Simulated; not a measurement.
# Se8SbI3, PBE: a self-consistent calculation at fixed positions

Program: an electronic-structure code (development build), plane waves with its own PAW datasets. The cell is a known structure type with other elements put in, then strained and with its atoms displaced. It was generated, and needn't be a real material.

## Input

Lengths are in Å, energies in eV and positions fractional. Keys for the starting density, mixing and convergence are left out.

```yaml
crystal:
  lattice:
    - [6.890439, 0.11952, 0.074301]
    - [1.130877, 6.667947, -0.017719]
    - [1.027436, 0.060634, 7.450174]
  atoms:
    - { symbol: Se, position: [0.480135, 0.247282, 0.936286] }
    - { symbol: Se, position: [0.491648, 0.74658, 0.058363] }
    - { symbol: Se, position: [0.814018, 0.204121, 0.483786] }
    - { symbol: Se, position: [0.146092, 0.775129, 0.510947] }
    - { symbol: Se, position: [0.713415, 0.691384, 0.459672] }
    - { symbol: Se, position: [0.251892, 0.273061, 0.585796] }
    - { symbol: Sb, position: [0.025266, 0.536138, 0.493748] }
    - { symbol: I, position: [0.001821, 0.991928, 0.009886] }
    - { symbol: I, position: [0.665129, 0.225759, 0.189418] }
    - { symbol: I, position: [0.36573, 0.748353, 0.819994] }
    - { symbol: Se, position: [0.114496, 0.458712, 0.203951] }
    - { symbol: Se, position: [0.901712, 0.523696, 0.791575] }
kpoints:
  mp_grid: { grid: [3, 3, 3], shift: [0.5, 0.5, 0.0] }
magnetization:
  spin_polarized: false
scf:
  occupations: { method: fermi_dirac }
  lower_state_search: "off"
hamiltonian:
  pseudopotentials: { kind: paw }
  xc: pbe
basis:
  ecutwfc: 420
```

## Result

- Free energy: -72759.0189 eV per cell, -6063.2516 eV per atom (its zero depends on the PAW datasets)
- Energy extrapolated to zero smearing: -72758.7921 eV per cell
- Valence electrons: 194
- k-points at the start of the run: 14
- Spin: not polarised

Electrons near each atom are the smooth valence density's integral over a sphere (radii in Å: Se 1.40, Sb 1.40, I 1.40). The spheres may overlap, only waves up to 11 Å⁻¹ are summed, and the values aren't ionic charges.

| Atom | Electrons |
|---|---|
| Se 1 | 14.87 |
| Se 2 | 15.27 |
| Se 3 | 14.78 |
| Se 4 | 15.68 |
| Se 5 | 15.06 |
| Se 6 | 14.99 |
| Sb 7 | 14.65 |
| I 8 | 15.04 |
| I 9 | 15.15 |
| I 10 | 15.36 |
| Se 11 | 15.11 |
| Se 12 | 15.02 |

Long-wave Fourier components of the smooth valence density, as its integral over the cell times exp(-iG·r), in electrons:

| h k l | d, Å | Re | Im |
|---|---|---|---|
| 0 0 1 | 7.439 | -7.00 | 2.14 |
| 1 0 0 | 6.703 | 15.4 | -2.89 |
| 0 1 0 | 6.647 | -25.2 | 1.93 |
| 1 0 1 | 5.382 | -18.2 | -5.78 |
| 1 1 0 | 5.219 | -0.98 | 3.99 |
| 0 1 1 | 4.959 | 7.27 | -5.39 |
| 0 1 -1 | 4.954 | 30.9 | -0.12 |
| 1 0 -1 | 4.656 | -49.4 | -1.90 |
| 1 1 1 | 4.521 | 35.0 | -10.3 |
| 1 -1 0 | 4.341 | -28.5 | 2.82 |
| 1 1 -1 | 4.061 | 7.28 | 2.49 |
| 1 -1 1 | 3.911 | 22.9 | 8.41 |
| 0 0 2 | 3.719 | 43.2 | -3.79 |
| 1 -1 -1 | 3.606 | -9.23 | -0.15 |

This state isn't known to be the ground state.
